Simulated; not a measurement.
# Er4Ni4, PBE: a self-consistent calculation at fixed positions

Program: an electronic-structure code (development build), plane waves with its own PAW datasets. The cell matches entry 1524409 of the Crystallography Open Database, at 0.964 times its volume per atom.

## Input

Lengths are in Å, energies in eV and positions fractional. Keys for the starting density, mixing and convergence are left out.

```yaml
crystal:
  lattice:
    - [6.90587925, 0.0, 0.0]
    - [0.0, 4.0704181, 0.0]
    - [0.0, 0.0, 5.34489367]
  atoms:
    - { symbol: Er, position: [0.181, 0.25, 0.128] }
    - { symbol: Er, position: [0.319, 0.75, 0.628] }
    - { symbol: Er, position: [0.681, 0.25, 0.372] }
    - { symbol: Er, position: [0.819, 0.75, 0.872] }
    - { symbol: Ni, position: [0.037, 0.25, 0.615] }
    - { symbol: Ni, position: [0.463, 0.75, 0.115] }
    - { symbol: Ni, position: [0.537, 0.25, 0.885] }
    - { symbol: Ni, position: [0.963, 0.75, 0.385] }
kpoints:
  mp_grid: { grid: [3, 5, 4], shift: [0.0, 0.5, 0.5] }
magnetization:
  spin_polarized: true
scf:
  occupations: { method: fermi_dirac }
hamiltonian:
  pseudopotentials: { kind: paw }
  xc: pbe
basis:
  ecutwfc: 420
```

## Result

- Free energy: -71710.7251 eV per cell, -8963.8406 eV per atom (its zero depends on the PAW datasets)
- Energy extrapolated to zero smearing: -71710.4653 eV per cell
- Valence electrons: 160
- k-points at the start of the run: 30 (the crystal's symmetry wasn't imposed)
- Spin: collinear
- Total spin moment of the cell: about 10.6 μB

Electrons near each atom are the smooth valence density's integral over a sphere (radii in Å: Er 1.40, Ni 1.38). The spheres may overlap, only waves up to 11 Å⁻¹ are summed, and the values aren't ionic charges. The spin moments are the program's own, from other spheres that don't overlap.

| Atom | Electrons | Spin moment, μB |
|---|---|---|
| Er 1 | 20.01 | 2.61 |
| Er 2 | 20.01 | 2.61 |
| Er 3 | 20.01 | 2.61 |
| Er 4 | 20.01 | 2.61 |
| Ni 5 | 17.75 | 0.04 |
| Ni 6 | 17.75 | 0.04 |
| Ni 7 | 17.75 | 0.04 |
| Ni 8 | 17.75 | 0.04 |

Long-wave Fourier components of the smooth valence density, as its integral over the cell times exp(-iG·r), in electrons:

| h k l | d, Å | Re | Im |
|---|---|---|---|
| 1 0 1 | 4.227 | -25.2 | 0.00 |
| 1 0 -1 | 4.227 | -25.2 | 0.00 |
| 2 0 0 | 3.453 | 11.2 | 0.00 |
| 0 1 1 | 3.238 | -6.30 | 0.00 |
| 0 1 -1 | 3.238 | 6.30 | 0.00 |
| 1 1 1 | 2.932 | -26.6 | 0.00 |
| 1 1 -1 | 2.932 | -26.6 | 0.00 |
| 1 -1 1 | 2.932 | 26.6 | 0.00 |
| 1 -1 -1 | 2.932 | 26.6 | 0.00 |
| 2 0 1 | 2.900 | -15.1 | 0.00 |
| 2 0 -1 | 2.900 | 15.1 | 0.00 |
| 0 0 2 | 2.672 | 4.24 | 0.00 |
| 2 1 0 | 2.633 | -63.1 | 0.00 |
| 2 -1 0 | 2.633 | 63.1 | 0.00 |

This state isn't known to be the ground state. An open f shell has many self-consistent states, and a run often ends in a higher one.
